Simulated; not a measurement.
# Sc2O4Na2, PBE: a self-consistent calculation at fixed positions

Program: an electronic-structure code (development build), plane waves with its own PAW datasets. The cell is a known structure type with other elements put in, then strained and with its atoms displaced. It was generated, and needn't be a real material.

## Input

Lengths are in Å, energies in eV and positions fractional. Keys for the starting density, mixing and convergence are left out.

```yaml
crystal:
  lattice:
    - [3.052044, -0.009649, 0.004722]
    - [-1.534379, 2.711769, -0.037181]
    - [0.018611, -0.158472, 12.141258]
  atoms:
    - { symbol: Sc, position: [0.752771, 0.288833, 0.248864] }
    - { symbol: Sc, position: [0.330662, 0.69688, 0.748762] }
    - { symbol: O, position: [0.396656, 0.692127, 0.143485] }
    - { symbol: O, position: [0.602512, 0.276545, 0.64268] }
    - { symbol: O, position: [0.376811, 0.667561, 0.345324] }
    - { symbol: O, position: [0.670193, 0.381498, 0.863161] }
    - { symbol: Na, position: [0.000654, 0.073512, 0.998628] }
    - { symbol: Na, position: [0.032091, 0.941185, 0.512913] }
kpoints:
  mp_grid: { grid: [7, 7, 2], shift: [0.0, 0.5, 0.5] }
magnetization:
  spin_polarized: false
scf:
  occupations: { method: fermi_dirac }
  lower_state_search: "off"
hamiltonian:
  pseudopotentials: { kind: paw }
  xc: pbe
basis:
  ecutwfc: 420
```

## Result

- Free energy: -9524.5346 eV per cell, -1190.5668 eV per atom (its zero depends on the PAW datasets)
- Energy extrapolated to zero smearing: -9524.5340 eV per cell
- Valence electrons: 64
- k-points at the start of the run: 49
- Spin: not polarised

Electrons near each atom are the smooth valence density's integral over a sphere (radii in Å: Sc 1.40, O 0.95, Na 1.40). The spheres may overlap, only waves up to 11 Å⁻¹ are summed, and the values aren't ionic charges.

| Atom | Electrons |
|---|---|
| Sc 1 | 10.08 |
| Sc 2 | 9.83 |
| O 3 | 5.68 |
| O 4 | 5.69 |
| O 5 | 5.69 |
| O 6 | 5.62 |
| Na 7 | 8.40 |
| Na 8 | 8.40 |

Long-wave Fourier components of the smooth valence density, as the integral over the cell of the density times exp(-iG·r), in electrons:

| h k l | d, Å | Re | Im |
|---|---|---|---|
| 0 0 1 | 12.138 | 0.56 | 0.30 |
| 0 0 2 | 6.069 | -7.80 | -1.59 |
| 0 0 3 | 4.046 | 0.88 | 3.62 |
| 0 0 4 | 3.034 | 9.54 | -1.97 |
| 0 1 0 | 2.706 | 0.93 | -0.08 |
| 1 -1 0 | 2.666 | -3.56 | 2.64 |
| 0 1 -1 | 2.656 | -1.97 | -4.13 |
| 1 0 0 | 2.651 | -1.81 | 0.13 |
| 0 1 1 | 2.627 | -1.09 | -4.02 |
| 1 -1 1 | 2.612 | 7.91 | 7.81 |
| 1 0 -1 | 2.596 | -1.00 | 3.50 |
| 1 -1 -1 | 2.595 | -6.32 | 4.25 |
| 1 0 1 | 2.585 | 2.14 | 0.85 |
| 0 1 -2 | 2.496 | 16.3 | 2.25 |

This state isn't known to be the ground state.
